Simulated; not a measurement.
# Pt4Si4Gd2, a composed functional: a self-consistent calculation at fixed positions

Program: an electronic-structure code (development build), plane waves with its own PAW datasets. The cell matches entry 1527414 of the Crystallography Open Database, at 0.987 times its volume per atom.

## Input

Lengths are in Å, energies in eV and positions fractional. Keys for the starting density, mixing and convergence are left out.

```yaml
crystal:
  lattice:
    - [4.16485165, 0.0, 0.0]
    - [0.0, 4.16485165, 0.0]
    - [0.0, 0.0, 9.77042536]
  atoms:
    - { symbol: Pt, position: [0.0, 0.0, 0.0] }
    - { symbol: Pt, position: [0.5, 0.5, 0.0] }
    - { symbol: Si, position: [0.0, 0.0, 0.5] }
    - { symbol: Si, position: [0.5, 0.5, 0.5] }
    - { symbol: Pt, position: [0.0, 0.5, 0.376] }
    - { symbol: Pt, position: [0.5, 0.0, 0.624] }
    - { symbol: Si, position: [0.0, 0.5, 0.131] }
    - { symbol: Si, position: [0.5, 0.0, 0.869] }
    - { symbol: Gd, position: [0.0, 0.5, 0.744] }
    - { symbol: Gd, position: [0.5, 0.0, 0.256] }
kpoints:
  mp_grid: { grid: [4, 4, 2], shift: [0.5, 0.5, 0.5] }
magnetization:
  spin_polarized: false
scf:
  occupations: { method: fermi_dirac }
  lower_state_search: standard
hamiltonian:
  pseudopotentials: { kind: paw }
  xc: { exchange: r2scan, correlation: pbe }
basis:
  ecutwfc: 500
```

## Result

- Free energy: -71380.9075 eV per cell, -7138.0908 eV per atom (its zero depends on the PAW datasets)
- Energy extrapolated to zero smearing: -71380.7562 eV per cell
- Valence electrons: 124
- k-points at the start of the run: 16 (the crystal's symmetry wasn't imposed)
- Spin: not polarised

Electrons near each atom are the smooth valence density's integral over a sphere (radii in Å: Pt 1.40, Si 1.40, Gd 1.40). The spheres may overlap, only waves up to 11 Å⁻¹ are summed, and the values aren't ionic charges.

| Atom | Electrons |
|---|---|
| Pt 1 | 17.29 |
| Pt 2 | 17.29 |
| Si 3 | 3.88 |
| Si 4 | 3.88 |
| Pt 5 | 17.49 |
| Pt 6 | 17.49 |
| Si 7 | 3.93 |
| Si 8 | 3.93 |
| Gd 9 | 15.86 |
| Gd 10 | 15.86 |

Long-wave Fourier components of the smooth valence density, as its integral over the cell times exp(-iG·r), in electrons:

| h k l | d, Å | Re | Im |
|---|---|---|---|
| 0 0 1 | 9.770 | 6.33 | 0.00 |
| 0 0 2 | 4.885 | 5.92 | 0.00 |
| 0 1 1 | 3.831 | 0.00 | -3.97 |
| 0 1 -1 | 3.831 | 0.00 | 3.97 |
| 1 0 1 | 3.831 | 0.00 | 3.97 |
| 1 0 -1 | 3.831 | 0.00 | -3.97 |
| 0 0 3 | 3.257 | 37.4 | 0.00 |
| 0 1 2 | 3.169 | 0.00 | -18.7 |
| 0 1 -2 | 3.169 | 0.00 | 18.7 |
| 1 0 2 | 3.169 | 0.00 | 18.7 |
| 1 0 -2 | 3.169 | 0.00 | -18.7 |
| 1 1 0 | 2.945 | -20.6 | 0.00 |
| 1 -1 0 | 2.945 | -20.6 | 0.00 |
| 1 1 1 | 2.820 | 32.9 | 0.00 |

This state isn't known to be the ground state.
